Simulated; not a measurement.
# PuSb, r2SCAN: a self-consistent calculation at fixed positions

Program: an electronic-structure code (development build), plane waves with its own PAW datasets. The cell matches entry 1537951 of the Crystallography Open Database, at 1.040 times its volume per atom.

## Input

Lengths are in Å, energies in eV and positions fractional. Keys for the starting density, mixing and convergence are left out.

```yaml
crystal:
  lattice:
    - [0.0, 3.153433, 3.153433]
    - [3.153433, 0.0, 3.153433]
    - [3.153433, 3.153433, 0.0]
  atoms:
    - { symbol: Pu, position: [0.0, 0.0, 0.0] }
    - { symbol: Sb, position: [0.5, 0.5, 0.5] }
kpoints:
  mp_grid: { grid: [5, 5, 5], shift: [0.0, 0.0, 0.0] }
magnetization:
  spin_polarized: false
scf:
  occupations: { method: fermi_dirac }
  lower_state_search: "off"
hamiltonian:
  pseudopotentials: { kind: paw }
  xc: r2scan
basis:
  ecutwfc: 500
```

## Result

- Free energy: -21576.3440 eV per cell, -10788.1720 eV per atom (its zero depends on the PAW datasets)
- Energy extrapolated to zero smearing: -21576.2333 eV per cell
- Valence electrons: 31
- k-points at the start of the run: 10
- Spin: not polarised

Electrons near each atom are the smooth valence density's integral over a sphere (radii in Å: Pu 1.40, Sb 1.40). The spheres may overlap, only waves up to 11 Å⁻¹ are summed, and the values aren't ionic charges.

| Atom | Electrons |
|---|---|
| Pu 1 | 13.14 |
| Sb 2 | 13.34 |

Long-wave Fourier components of the smooth valence density, as the integral over the cell of the density times exp(-iG·r), in electrons:

| h k l | d, Å | Re | Im |
|---|---|---|---|
| 1 1 1 | 3.641 | -1.17 | 0.00 |
| 0 0 1 | 3.641 | -1.17 | 0.00 |
| 0 1 0 | 3.641 | -1.17 | 0.00 |
| 1 0 0 | 3.641 | -1.17 | 0.00 |
| 0 1 1 | 3.153 | 17.1 | 0.00 |
| 1 0 1 | 3.153 | 17.1 | 0.00 |
| 1 1 0 | 3.153 | 17.1 | 0.00 |
| 0 1 -1 | 2.230 | 11.1 | 0.00 |
| 1 0 -1 | 2.230 | 11.1 | 0.00 |
| 1 1 2 | 2.230 | 11.1 | 0.00 |
| 1 2 1 | 2.230 | 11.1 | 0.00 |
| 1 -1 0 | 2.230 | 11.1 | 0.00 |
| 2 1 1 | 2.230 | 11.1 | 0.00 |
| 0 1 2 | 1.902 | -2.32 | 0.00 |

A later search on this cell and these settings reached a state 33 meV per atom lower, so the state above isn't the ground state.
